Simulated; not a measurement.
# Dy2O12Re2Ba4, a composed functional: a self-consistent calculation at fixed positions

Program: an electronic-structure code (development build), plane waves with its own PAW datasets. The cell is disordered. It was generated, and needn't be a real material.

## Input

Lengths are in Å, energies in eV and positions fractional. Keys for the starting density, mixing and convergence are left out.

```yaml
crystal:
  lattice:
    - [7.674796, -1.207934, 0.138099]
    - [0.137744, 6.374798, 0.532153]
    - [0.271825, -1.524975, 6.49469]
  atoms:
    - { symbol: Dy, position: [0.31099, 0.801477, 0.186195] }
    - { symbol: Dy, position: [0.922304, 0.215885, 0.791525] }
    - { symbol: O, position: [0.199968, 0.042498, 0.55348] }
    - { symbol: O, position: [0.232269, 0.10278, 0.886427] }
    - { symbol: O, position: [0.609014, 0.725308, 0.31353] }
    - { symbol: O, position: [0.85355, 0.767036, 0.402913] }
    - { symbol: O, position: [0.103038, 0.907051, 0.741927] }
    - { symbol: O, position: [0.723522, 0.096186, 0.182856] }
    - { symbol: O, position: [0.813374, 0.018109, 0.387065] }
    - { symbol: O, position: [0.993978, 0.685219, 0.618646] }
    - { symbol: O, position: [0.136694, 0.5252, 0.967918] }
    - { symbol: O, position: [0.686208, 0.226905, 0.431844] }
    - { symbol: O, position: [0.4415, 0.312042, 0.925374] }
    - { symbol: O, position: [0.538706, 0.687485, 0.88476] }
    - { symbol: Re, position: [0.552442, 0.377687, 0.223607] }
    - { symbol: Re, position: [0.717789, 0.548168, 0.60919] }
    - { symbol: Ba, position: [0.871346, 0.76565, 0.012557] }
    - { symbol: Ba, position: [0.316028, 0.444055, 0.625852] }
    - { symbol: Ba, position: [0.993041, 0.364593, 0.284684] }
    - { symbol: Ba, position: [0.500609, 0.976773, 0.661436] }
kpoints:
  mp_grid: { grid: [3, 3, 3], shift: [0.0, 0.5, 0.0] }
magnetization:
  spin_polarized: false
scf:
  occupations: { method: methfessel_paxton, width: 0.0654 }
  lower_state_search: "off"
hamiltonian:
  pseudopotentials: { kind: paw }
  xc: { exchange: { rpbe: 0.11, b88: 0.89 }, correlation: vwn5 }
basis:
  ecutwfc: 420
```

## Result

- Free energy: -74443.9109 eV per cell, -3722.1955 eV per atom (its zero depends on the PAW datasets)
- Energy extrapolated to zero smearing: -74443.8978 eV per cell
- Valence electrons: 182
- k-points at the start of the run: 14
- Spin: not polarised

Electrons near each atom are the smooth valence density's integral over a sphere (radii in Å: Dy 1.40, O 0.95, Re 1.40, Ba 1.40). The spheres may overlap, only waves up to 11 Å⁻¹ are summed, and the values aren't ionic charges.

| Atom | Electrons |
|---|---|
| Dy 1 | 17.77 |
| Dy 2 | 17.87 |
| O 3 | 5.54 |
| O 4 | 5.49 |
| O 5 | 5.54 |
| O 6 | 5.53 |
| O 7 | 5.51 |
| O 8 | 5.58 |
| O 9 | 5.54 |
| O 10 | 5.55 |
| O 11 | 5.64 |
| O 12 | 5.65 |
| O 13 | 5.51 |
| O 14 | 5.57 |
| Re 15 | 13.32 |
| Re 16 | 13.45 |
| Ba 17 | 7.53 |
| Ba 18 | 7.53 |
| Ba 19 | 7.53 |
| Ba 20 | 7.51 |

Long-wave Fourier components of the smooth valence density, as its integral over the cell times exp(-iG·r), in electrons:

| h k l | d, Å | Re | Im |
|---|---|---|---|
| 1 0 0 | 7.681 | -0.37 | 13.0 |
| 0 0 1 | 6.587 | -4.24 | 3.10 |
| 0 1 0 | 6.284 | -3.10 | 0.80 |
| 1 0 1 | 5.197 | 3.46 | 2.72 |
| 1 -1 0 | 5.179 | -0.32 | -3.91 |
| 0 1 -1 | 4.889 | -13.3 | -2.38 |
| 1 0 -1 | 4.824 | -6.82 | -39.7 |
| 1 1 0 | 4.600 | 19.2 | -13.5 |
| 1 -1 1 | 4.436 | -4.05 | 25.5 |
| 0 1 1 | 4.268 | 13.1 | -0.27 |
| 1 1 -1 | 3.871 | -9.11 | 12.4 |
| 2 0 0 | 3.840 | -4.30 | 6.93 |
| 1 -1 -1 | 3.784 | -6.77 | -3.34 |
| 1 1 1 | 3.679 | 19.0 | -8.56 |

This state isn't known to be the ground state.
